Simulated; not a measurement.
# Be2, a composed functional: a self-consistent calculation at fixed positions

Program: an electronic-structure code (development build), plane waves with its own PAW datasets. The cell matches entry 9012012 of the Crystallography Open Database, at 1.047 times its volume per atom.

## Input

Lengths are in Å, energies in eV and positions fractional. Keys for the starting density, mixing and convergence are left out.

```yaml
crystal:
  lattice:
    - [2.325532, 0.0, 0.0]
    - [-1.162766, 2.013972, 0.0]
    - [0.0, 0.0, 3.644688]
  atoms:
    - { symbol: Be, position: [0.33333, 0.66667, 0.25] }
    - { symbol: Be, position: [0.66666, 0.33333, 0.75] }
kpoints:
  mp_grid: { grid: [9, 9, 5], shift: [0.0, 0.0, 0.0] }
magnetization:
  spin_polarized: false
scf:
  occupations: { method: gaussian, width: 0.257 }
  lower_state_search: "off"
hamiltonian:
  pseudopotentials: { kind: paw }
  xc: { exchange: { pbe: 0.3, slater: 0.7 }, correlation: lda }
basis:
  ecutwfc: 420
```

## Result

- Free energy: -180.9236 eV per cell, -90.4618 eV per atom (its zero depends on the PAW datasets)
- Energy extrapolated to zero smearing: -180.9215 eV per cell
- Valence electrons: 4
- k-points at the start of the run: 36
- Spin: not polarised

Electrons near each atom are the smooth valence density's integral over a sphere (radii in Å: Be 1.31). The spheres may overlap, only waves up to 11 Å⁻¹ are summed, and the values aren't ionic charges.

| Atom | Electrons |
|---|---|
| Be 1 | 2.22 |
| Be 2 | 2.22 |

Long-wave Fourier components of the smooth valence density, as its integral over the cell times exp(-iG·r), in electrons:

| h k l | d, Å | Re | Im |
|---|---|---|---|
| 0 1 0 | 2.014 | -0.10 | 0.00 |
| 1 0 0 | 2.014 | -0.10 | 0.00 |
| 1 -1 0 | 2.014 | -0.10 | 0.00 |
| 0 0 2 | 1.822 | 0.05 | 0.00 |
| 0 1 1 | 1.763 | -0.07 | 0.00 |
| 0 1 -1 | 1.763 | 0.07 | 0.00 |
| 1 0 1 | 1.763 | 0.07 | 0.00 |
| 1 0 -1 | 1.763 | -0.07 | 0.00 |
| 1 -1 1 | 1.763 | -0.07 | 0.00 |
| 1 -1 -1 | 1.763 | 0.07 | 0.00 |
| 0 1 2 | 1.351 | -0.04 | 0.00 |
| 0 1 -2 | 1.351 | -0.04 | 0.00 |
| 1 0 2 | 1.351 | -0.04 | 0.00 |
| 1 0 -2 | 1.351 | -0.04 | 0.00 |

This state isn't known to be the ground state.
